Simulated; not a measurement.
# TlS2Cr, ωPBEh: a self-consistent calculation at fixed positions

Program: an electronic-structure code (development build), plane waves with its own PAW datasets. The cell matches entry 1530653 of the Crystallography Open Database, at 0.976 times its volume per atom.

## Input

Lengths are in Å, energies in eV and positions fractional. Keys for the starting density, mixing and convergence are left out.

```yaml
crystal:
  lattice:
    - [3.509825, 0.0, 0.0]
    - [-1.754912, 3.0396, 0.0]
    - [-1.754912, 1.013197, 7.248483]
  atoms:
    - { symbol: Tl, position: [0.1667, 0.8333, 0.5001] }
    - { symbol: S, position: [0.39, 0.61, 0.17] }
    - { symbol: Cr, position: [0.0, 0.0, 0.0], spin: 3.0 }
    - { symbol: S, position: [0.61, 0.39, 0.83] }
kpoints:
  mp_grid: { grid: [4, 4, 2], shift: [0, 0, 0] }
magnetization:
  spin_polarized: true
scf:
  occupations: { method: fermi_dirac }
hamiltonian:
  pseudopotentials: { kind: paw }
  xc: wpbeh
basis:
  ecutwfc: 420
```

## Result

The hybrid ran on the mesh above. Its free energy and density were then corrected to a 6×6×3 mesh, by adding the change that a PBE run showed between the two meshes.

- Free energy: -16622.5829 eV per cell, -4155.6457 eV per atom (its zero depends on the PAW datasets)
- Valence electrons: 39
- k-points at the start of the run: 14
- Spin: collinear
- Total spin moment of the cell: about 3.1 μB

Electrons near each atom are the smooth valence density's integral over a sphere (radii in Å: Tl 1.40, S 1.32, Cr 1.40). The spheres may overlap, only waves up to 11 Å⁻¹ are summed, and the values aren't ionic charges. The spin moments are the program's own, from other spheres that don't overlap.

| Atom | Electrons | Spin moment, μB |
|---|---|---|
| Tl 1 | 11.18 | 0.00 |
| S 2 | 5.50 | -0.07 |
| Cr 3 | 13.53 | 2.79 |
| S 4 | 5.51 | -0.06 |

Long-wave Fourier components of the smooth valence density, as its integral over the cell times exp(-iG·r), in electrons:

| h k l | d, Å | Re | Im |
|---|---|---|---|
| 0 0 1 | 7.248 | 6.54 | 0.01 |
| 0 0 2 | 3.624 | 14.8 | -0.01 |
| 0 1 0 | 3.010 | 8.66 | 6.03 |
| 1 -1 -1 | 3.010 | 8.66 | 6.03 |
| 1 0 0 | 3.010 | 8.66 | -6.03 |
| 0 1 1 | 2.927 | 6.79 | -5.86 |
| 1 -1 0 | 2.927 | 6.79 | -5.85 |
| 1 0 -1 | 2.927 | 6.79 | 5.86 |
| 0 1 -1 | 2.653 | 1.67 | -5.22 |
| 1 0 1 | 2.653 | 1.67 | 5.22 |
| 1 -1 -2 | 2.653 | 1.67 | -5.22 |
| 0 1 2 | 2.491 | 14.3 | 4.80 |
| 1 -1 1 | 2.491 | 14.3 | 4.80 |
| 1 0 -2 | 2.491 | 14.3 | -4.80 |

This state isn't known to be the ground state. A hybrid can settle in a wrong state on a partly filled d or f shell, so these values are doubtful.
